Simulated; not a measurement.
# Re2S4, a composed functional: a self-consistent calculation at fixed positions

Program: an electronic-structure code (development build), plane waves with its own PAW datasets. The cell is a known structure type with other elements put in, at an estimated volume. It was generated, and needn't be a real material.

## Input

Lengths are in Å, energies in eV and positions fractional. Keys for the starting density, mixing and convergence are left out.

```yaml
crystal:
  lattice:
    - [1.561721, 2.704978, 0.0]
    - [-1.561721, 2.704978, 0.0]
    - [0.0, 0.0, 12.206699]
  atoms:
    - { symbol: Re, position: [0.33333, 0.33334, 0.25] }
    - { symbol: Re, position: [0.66666, 0.66667, 0.75] }
    - { symbol: S, position: [0.33333, 0.33334, 0.6225] }
    - { symbol: S, position: [0.66666, 0.66667, 0.1225] }
    - { symbol: S, position: [0.33333, 0.33334, 0.8775] }
    - { symbol: S, position: [0.66667, 0.66667, 0.3775] }
kpoints:
  mp_grid: { grid: [4, 4, 1], shift: [0, 0, 0] }
magnetization:
  spin_polarized: false
scf:
  occupations: { method: cold, width: 0.0952 }
hamiltonian:
  pseudopotentials: { kind: paw }
  xc: { exchange: pbe, correlation: pbe, exx: { coeff: 0.376 } }
total_charge: -1
basis:
  ecutwfc: 420
```

## Result

The hybrid ran on the mesh above. Its free energy and density were then corrected to a 7×7×2 mesh, by adding the change that a PBE run showed between the two meshes.

- Free energy: -25331.8767 eV per cell, -4221.9794 eV per atom (its zero depends on the PAW datasets)
- Valence electrons: 55
- k-points at the start of the run: 4
- Spin: not polarised

Electrons near each atom are the smooth valence density's integral over a sphere (radii in Å: Re 1.40, S 1.32). The spheres may overlap, only waves up to 11 Å⁻¹ are summed, and the values aren't ionic charges.

| Atom | Electrons |
|---|---|
| Re 1 | 14.09 |
| Re 2 | 14.09 |
| S 3 | 5.67 |
| S 4 | 5.67 |
| S 5 | 5.67 |
| S 6 | 5.67 |

Long-wave Fourier components of the smooth valence density, as its integral over the cell times exp(-iG·r), in electrons:

| h k l | d, Å | Re | Im |
|---|---|---|---|
| 0 0 2 | 6.103 | -24.8 | 0.00 |
| 0 0 4 | 3.052 | 6.13 | 0.00 |
| 0 1 0 | 2.705 | -11.6 | 0.00 |
| 1 0 0 | 2.705 | -11.6 | 0.00 |
| 1 1 0 | 2.705 | -11.6 | 0.00 |
| 0 1 1 | 2.641 | -7.32 | 0.00 |
| 0 1 -1 | 2.641 | 7.32 | 0.00 |
| 1 0 1 | 2.641 | -7.32 | 0.00 |
| 1 0 -1 | 2.641 | 7.32 | 0.00 |
| 1 1 1 | 2.641 | 7.32 | 0.00 |
| 1 1 -1 | 2.641 | -7.32 | 0.00 |
| 0 1 2 | 2.473 | 6.29 | 0.00 |
| 0 1 -2 | 2.473 | 6.29 | 0.00 |
| 1 0 2 | 2.473 | 6.29 | 0.00 |

This state isn't known to be the ground state.
